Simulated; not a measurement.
# Ba2Ge12, PBE: a self-consistent calculation at fixed positions

Program: an electronic-structure code (development build), plane waves with its own PAW datasets. The cell is disordered. It was generated, and needn't be a real material.

## Input

Lengths are in Å, energies in eV and positions fractional. Keys for the starting density, mixing and convergence are left out.

```yaml
crystal:
  lattice:
    - [8.235039, -0.30859, -1.156756]
    - [-0.023289, 5.718826, 0.166815]
    - [-0.769786, -1.425013, 7.823104]
  atoms:
    - { symbol: Ba, position: [0.406035, 0.348936, 0.820786] }
    - { symbol: Ba, position: [0.761794, 0.168331, 0.565804] }
    - { symbol: Ge, position: [0.12428, 0.065721, 0.483208] }
    - { symbol: Ge, position: [0.217923, 0.823803, 0.754906] }
    - { symbol: Ge, position: [0.262982, 0.572842, 0.444992] }
    - { symbol: Ge, position: [0.953303, 0.654195, 0.49909] }
    - { symbol: Ge, position: [0.929408, 0.818216, 0.851689] }
    - { symbol: Ge, position: [0.125204, 0.461523, 0.065839] }
    - { symbol: Ge, position: [0.49943, 0.329701, 0.237576] }
    - { symbol: Ge, position: [0.670757, 0.977276, 0.97684] }
    - { symbol: Ge, position: [0.734588, 0.657952, 0.195819] }
    - { symbol: Ge, position: [0.61806, 0.68842, 0.652784] }
    - { symbol: Ge, position: [0.425311, 0.813529, 0.14133] }
    - { symbol: Ge, position: [0.140006, 0.017677, 0.152181] }
kpoints:
  mp_grid: { grid: [3, 3, 3], shift: [0.5, 0.5, 0.0] }
magnetization:
  spin_polarized: false
scf:
  occupations: { method: fermi_dirac }
  lower_state_search: "off"
hamiltonian:
  pseudopotentials: { kind: paw }
  xc: pbe
basis:
  ecutwfc: 420
```

## Result

- Free energy: -63436.4165 eV per cell, -4531.1726 eV per atom (its zero depends on the PAW datasets)
- Energy extrapolated to zero smearing: -63436.2724 eV per cell
- Valence electrons: 188
- k-points at the start of the run: 14
- Spin: not polarised

Electrons near each atom are the smooth valence density's integral over a sphere (radii in Å: Ba 1.40, Ge 1.40). The spheres may overlap, only waves up to 11 Å⁻¹ are summed, and the values aren't ionic charges.

| Atom | Electrons |
|---|---|
| Ba 1 | 7.47 |
| Ba 2 | 7.39 |
| Ge 3 | 12.78 |
| Ge 4 | 12.80 |
| Ge 5 | 12.63 |
| Ge 6 | 12.79 |
| Ge 7 | 12.79 |
| Ge 8 | 12.57 |
| Ge 9 | 12.62 |
| Ge 10 | 12.69 |
| Ge 11 | 12.68 |
| Ge 12 | 12.71 |
| Ge 13 | 12.69 |
| Ge 14 | 12.72 |

Long-wave Fourier components of the smooth valence density, as its integral over the cell times exp(-iG·r), in electrons:

| h k l | d, Å | Re | Im |
|---|---|---|---|
| 1 0 0 | 8.081 | 4.54 | -14.0 |
| 0 0 1 | 7.679 | 4.38 | -10.4 |
| 1 0 -1 | 6.361 | -3.59 | -5.31 |
| 0 1 0 | 5.638 | 3.20 | 40.9 |
| 1 0 1 | 5.011 | -20.5 | 14.0 |
| 0 1 -1 | 4.948 | 30.6 | -9.93 |
| 1 -1 0 | 4.812 | 19.8 | -8.32 |
| 1 1 0 | 4.456 | 0.42 | 9.30 |
| 1 1 -1 | 4.377 | -3.45 | -0.03 |
| 0 1 1 | 4.226 | -0.08 | 11.3 |
| 1 -1 1 | 4.078 | -4.93 | 7.41 |
| 1 -1 -1 | 4.077 | -3.32 | 14.3 |
| 2 0 0 | 4.041 | -8.40 | -28.8 |
| 2 0 -1 | 3.981 | 9.52 | 0.80 |

This state isn't known to be the ground state.
